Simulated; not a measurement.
# P2Co2AlC, CAM-B3LYP: a self-consistent calculation at fixed positions

Program: an electronic-structure code (development build), plane waves with its own PAW datasets. The cell is a known structure type with other elements put in, at an estimated volume. It was generated, and needn't be a real material.

## Input

Lengths are in Å, energies in eV and positions fractional. Keys for the starting density, mixing and convergence are left out.

```yaml
crystal:
  lattice:
    - [-1.874489, 2.776187, 4.015012]
    - [3.748979, 0.0, 0.0]
    - [1.874489, 2.776187, -4.015012]
  atoms:
    - { symbol: P, position: [0.19019, 0.69019, 0.80981] }
    - { symbol: P, position: [0.80981, 0.30981, 0.19019] }
    - { symbol: Co, position: [0.29263, 0.0, 0.29263] }
    - { symbol: Co, position: [0.70737, 0.0, 0.70737] }
    - { symbol: Al, position: [0.5, 0.5, 0.5] }
    - { symbol: C, position: [0.0, 0.0, 0.0] }
kpoints:
  mp_grid: { grid: [3, 3, 3], shift: [0, 0, 0] }
magnetization:
  spin_polarized: false
scf:
  occupations: { method: fermi_dirac }
hamiltonian:
  pseudopotentials: { kind: paw }
  xc: cam_b3lyp
basis:
  ecutwfc: 420
```

## Result

The hybrid ran on the mesh above. Its free energy and density were then corrected to a 4×5×4 mesh, by adding the change that a BLYP run showed between the two meshes.

- Free energy: -12568.4013 eV per cell, -2094.7336 eV per atom (its zero depends on the PAW datasets)
- Valence electrons: 51
- k-points at the start of the run: 8
- Spin: not polarised

Electrons near each atom are the smooth valence density's integral over a sphere (radii in Å: P 1.39, Co 1.39, Al 1.40, C 1.06). The spheres may overlap, only waves up to 11 Å⁻¹ are summed, and the values aren't ionic charges.

| Atom | Electrons |
|---|---|
| P 1 | 4.01 |
| P 2 | 4.01 |
| Co 3 | 17.80 |
| Co 4 | 17.80 |
| Al 5 | 2.72 |
| C 6 | 4.31 |

Long-wave Fourier components of the smooth valence density, as its integral over the cell times exp(-iG·r), in electrons:

| h k l | d, Å | Re | Im |
|---|---|---|---|
| 0 0 1 | 4.567 | -3.94 | 0.00 |
| 1 0 0 | 4.567 | -3.94 | 0.00 |
| 1 0 -1 | 4.015 | 28.8 | 0.00 |
| 1 -1 -1 | 3.397 | 27.2 | 0.00 |
| 0 1 0 | 3.397 | 27.2 | 0.00 |
| 0 1 1 | 3.107 | -7.57 | 0.00 |
| 1 -1 0 | 3.107 | -7.57 | 0.00 |
| 1 0 1 | 2.776 | -16.0 | 0.00 |
| 0 1 -1 | 2.457 | -2.66 | 0.00 |
| 1 1 0 | 2.457 | -2.66 | 0.00 |
| 1 -1 -2 | 2.457 | -2.66 | 0.00 |
| 2 -1 -1 | 2.457 | -2.66 | 0.00 |
| 1 0 -2 | 2.411 | -5.96 | 0.00 |
| 2 0 -1 | 2.411 | -5.96 | 0.00 |

This state isn't known to be the ground state.
